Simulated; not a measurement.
# BaSnAg2Se4, r2SCAN: a self-consistent calculation at fixed positions

Program: an electronic-structure code (development build), plane waves with its own PAW datasets. The cell matches entry 4000566 of the Crystallography Open Database, at 0.999 times its volume per atom.

## Input

Lengths are in Å, energies in eV and positions fractional. Keys for the starting density, mixing and convergence are left out.

```yaml
crystal:
  lattice:
    - [-3.556744, 3.748693, 4.16763]
    - [3.556744, -3.748693, 4.16763]
    - [3.556744, 3.748693, -4.16763]
  atoms:
    - { symbol: Ba, position: [0.0, 0.0, 0.0] }
    - { symbol: Sn, position: [0.5, 0.5, 0.0] }
    - { symbol: Ag, position: [0.69269, 0.19269, 0.5] }
    - { symbol: Ag, position: [0.30731, 0.80731, 0.5] }
    - { symbol: Se, position: [0.52386, 0.53313, 0.40103] }
    - { symbol: Se, position: [0.1321, 0.12283, 0.59897] }
    - { symbol: Se, position: [0.47614, 0.87717, 0.00927] }
    - { symbol: Se, position: [0.8679, 0.46687, 0.99073] }
kpoints:
  mp_grid: { grid: [3, 4, 4], shift: [0.5, 0.5, 0.5] }
magnetization:
  spin_polarized: false
scf:
  occupations: { method: fermi_dirac }
  lower_state_search: "off"
hamiltonian:
  pseudopotentials: { kind: paw }
  xc: r2scan
basis:
  ecutwfc: 500
```

## Result

- Free energy: -49130.4689 eV per cell, -6141.3086 eV per atom (its zero depends on the PAW datasets)
- Energy extrapolated to zero smearing: -49130.4683 eV per cell
- Valence electrons: 126
- k-points at the start of the run: 24
- Spin: not polarised

Electrons near each atom are the smooth valence density's integral over a sphere (radii in Å: Ba 1.40, Sn 1.40, Ag 1.40, Se 1.40). The spheres may overlap, only waves up to 11 Å⁻¹ are summed, and the values aren't ionic charges.

| Atom | Electrons |
|---|---|
| Ba 1 | 7.28 |
| Sn 2 | 12.34 |
| Ag 3 | 18.02 |
| Ag 4 | 18.02 |
| Se 5 | 15.11 |
| Se 6 | 15.11 |
| Se 7 | 15.11 |
| Se 8 | 15.11 |

Long-wave Fourier components of the smooth valence density, as its integral over the cell times exp(-iG·r), in electrons:

| h k l | d, Å | Re | Im |
|---|---|---|---|
| 0 1 -1 | 5.574 | -25.3 | 0.00 |
| 1 0 0 | 5.574 | -25.3 | 0.00 |
| 0 1 0 | 5.411 | -0.31 | 0.00 |
| 1 0 -1 | 5.411 | -0.31 | 0.00 |
| 0 0 1 | 5.160 | -9.88 | 0.00 |
| 1 -1 0 | 5.160 | -9.88 | 0.00 |
| 1 1 -1 | 4.168 | -36.1 | 0.00 |
| 1 -1 1 | 3.749 | 4.70 | 0.00 |
| 1 -1 -1 | 3.557 | 0.98 | 0.00 |
| 0 2 -1 | 3.242 | 30.1 | 34.5 |
| 1 1 0 | 3.242 | 30.1 | -34.5 |
| 1 1 -2 | 3.242 | 30.1 | -34.5 |
| 2 0 -1 | 3.242 | 30.1 | 34.5 |
| 0 1 -2 | 3.081 | 8.93 | 23.8 |

This state isn't known to be the ground state.
